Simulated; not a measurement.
# Pt2Nb6, r2SCAN: a self-consistent calculation at fixed positions

Program: an electronic-structure code (development build), plane waves with its own PAW datasets. The cell matches entry 1538676 of the Crystallography Open Database, at 1.015 times its volume per atom.

## Input

Lengths are in Å, energies in eV and positions fractional. Keys for the starting density, mixing and convergence are left out.

```yaml
crystal:
  lattice:
    - [5.171984, 0.0, 0.0]
    - [0.0, 5.171984, 0.0]
    - [0.0, 0.0, 5.171984]
  atoms:
    - { symbol: Pt, position: [0.0, 0.0, 0.0] }
    - { symbol: Pt, position: [0.5, 0.5, 0.5] }
    - { symbol: Nb, position: [0.25, 0.0, 0.5] }
    - { symbol: Nb, position: [0.5, 0.75, 0.0] }
    - { symbol: Nb, position: [0.75, 0.0, 0.5] }
    - { symbol: Nb, position: [0.5, 0.25, 0.0] }
    - { symbol: Nb, position: [0.0, 0.5, 0.75] }
    - { symbol: Nb, position: [0.0, 0.5, 0.25] }
kpoints:
  mp_grid: { grid: [4, 4, 4], shift: [0.5, 0.5, 0.5] }
magnetization:
  spin_polarized: false
scf:
  occupations: { method: fermi_dirac }
  lower_state_search: "off"
hamiltonian:
  pseudopotentials: { kind: paw }
  xc: r2scan
basis:
  ecutwfc: 500
```

## Result

- Free energy: -52459.1034 eV per cell, -6557.3879 eV per atom (its zero depends on the PAW datasets)
- Energy extrapolated to zero smearing: -52458.9573 eV per cell
- Valence electrons: 114
- k-points at the start of the run: 4
- Spin: not polarised

Electrons near each atom are the smooth valence density's integral over a sphere (radii in Å: Pt 1.40, Nb 1.40). The spheres may overlap, only waves up to 11 Å⁻¹ are summed, and the values aren't ionic charges.

| Atom | Electrons |
|---|---|
| Pt 1 | 17.19 |
| Pt 2 | 17.19 |
| Nb 3 | 11.46 |
| Nb 4 | 11.46 |
| Nb 5 | 11.46 |
| Nb 6 | 11.46 |
| Nb 7 | 11.46 |
| Nb 8 | 11.46 |

Long-wave Fourier components of the smooth valence density, as its integral over the cell times exp(-iG·r), in electrons:

| h k l | d, Å | Re | Im |
|---|---|---|---|
| 0 1 1 | 3.657 | 8.92 | 0.00 |
| 0 1 -1 | 3.657 | 8.92 | 0.00 |
| 1 0 1 | 3.657 | 8.92 | 0.00 |
| 1 0 -1 | 3.657 | 8.92 | 0.00 |
| 1 1 0 | 3.657 | 8.92 | 0.00 |
| 1 -1 0 | 3.657 | 8.92 | 0.00 |
| 0 0 2 | 2.586 | 30.1 | 0.00 |
| 0 2 0 | 2.586 | 30.1 | 0.00 |
| 2 0 0 | 2.586 | 30.1 | 0.00 |
| 0 1 2 | 2.313 | 18.9 | 0.00 |
| 0 1 -2 | 2.313 | 18.9 | 0.00 |
| 0 2 1 | 2.313 | -18.9 | 0.00 |
| 0 2 -1 | 2.313 | -18.9 | 0.00 |
| 1 0 2 | 2.313 | -18.9 | 0.00 |

This state isn't known to be the ground state.
